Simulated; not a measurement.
# Cl2Sr, r2SCAN: a self-consistent calculation at fixed positions

Program: an electronic-structure code (development build), plane waves with its own PAW datasets. The cell is a crystal's, with a point defect. It was generated, and needn't be a real material.

## Input

Lengths are in Å, energies in eV and positions fractional. Keys for the starting density, mixing and convergence are left out.

```yaml
crystal:
  lattice:
    - [0.050727, 3.455188, 3.441513]
    - [3.516168, 0.021559, 3.470681]
    - [3.53771, 3.505897, 1.8e-05]
  atoms:
    - { symbol: Cl, position: [0.013095, 0.993544, 0.065008] }
    - { symbol: Sr, position: [0.240195, 0.2784, 0.269615] }
    - { symbol: Cl, position: [0.772597, 0.755145, 0.737766] }
kpoints:
  mp_grid: { grid: [5, 5, 5], shift: [0.5, 0.5, 0.0] }
magnetization:
  spin_polarized: false
scf:
  occupations: { method: gaussian, width: 0.2225 }
  lower_state_search: "off"
hamiltonian:
  pseudopotentials: { kind: paw }
  xc: r2scan
basis:
  ecutwfc: 500
```

## Result

- Free energy: -5728.9694 eV per cell, -1909.6565 eV per atom (its zero depends on the PAW datasets)
- Energy extrapolated to zero smearing: -5728.9694 eV per cell
- Valence electrons: 24
- k-points at the start of the run: 63
- Spin: not polarised

Electrons near each atom are the smooth valence density's integral over a sphere (radii in Å: Cl 1.28, Sr 1.40). The spheres may overlap, only waves up to 11 Å⁻¹ are summed, and the values aren't ionic charges.

| Atom | Electrons |
|---|---|
| Cl 1 | 6.33 |
| Sr 2 | 7.91 |
| Cl 3 | 6.25 |

Long-wave Fourier components of the smooth valence density, as its integral over the cell times exp(-iG·r), in electrons:

| h k l | d, Å | Re | Im |
|---|---|---|---|
| 0 0 1 | 4.041 | 3.46 | -3.07 |
| 1 1 1 | 4.041 | 5.45 | -1.17 |
| 0 1 0 | 4.008 | 4.01 | -0.84 |
| 1 0 0 | 3.963 | 5.95 | -1.58 |
| 0 1 1 | 3.501 | -5.47 | -0.11 |
| 1 0 1 | 3.469 | -5.87 | -1.37 |
| 1 1 0 | 3.456 | -5.28 | 1.18 |
| 1 1 2 | 2.490 | 7.58 | -3.27 |
| 1 2 1 | 2.470 | 7.99 | -2.75 |
| 0 1 -1 | 2.459 | 8.23 | 0.62 |
| 1 0 -1 | 2.449 | 8.20 | 0.91 |
| 1 -1 0 | 2.439 | 8.21 | 0.26 |
| 2 1 1 | 2.438 | 7.87 | -2.42 |
| 1 2 2 | 2.122 | -0.13 | -1.86 |

This state isn't known to be the ground state.
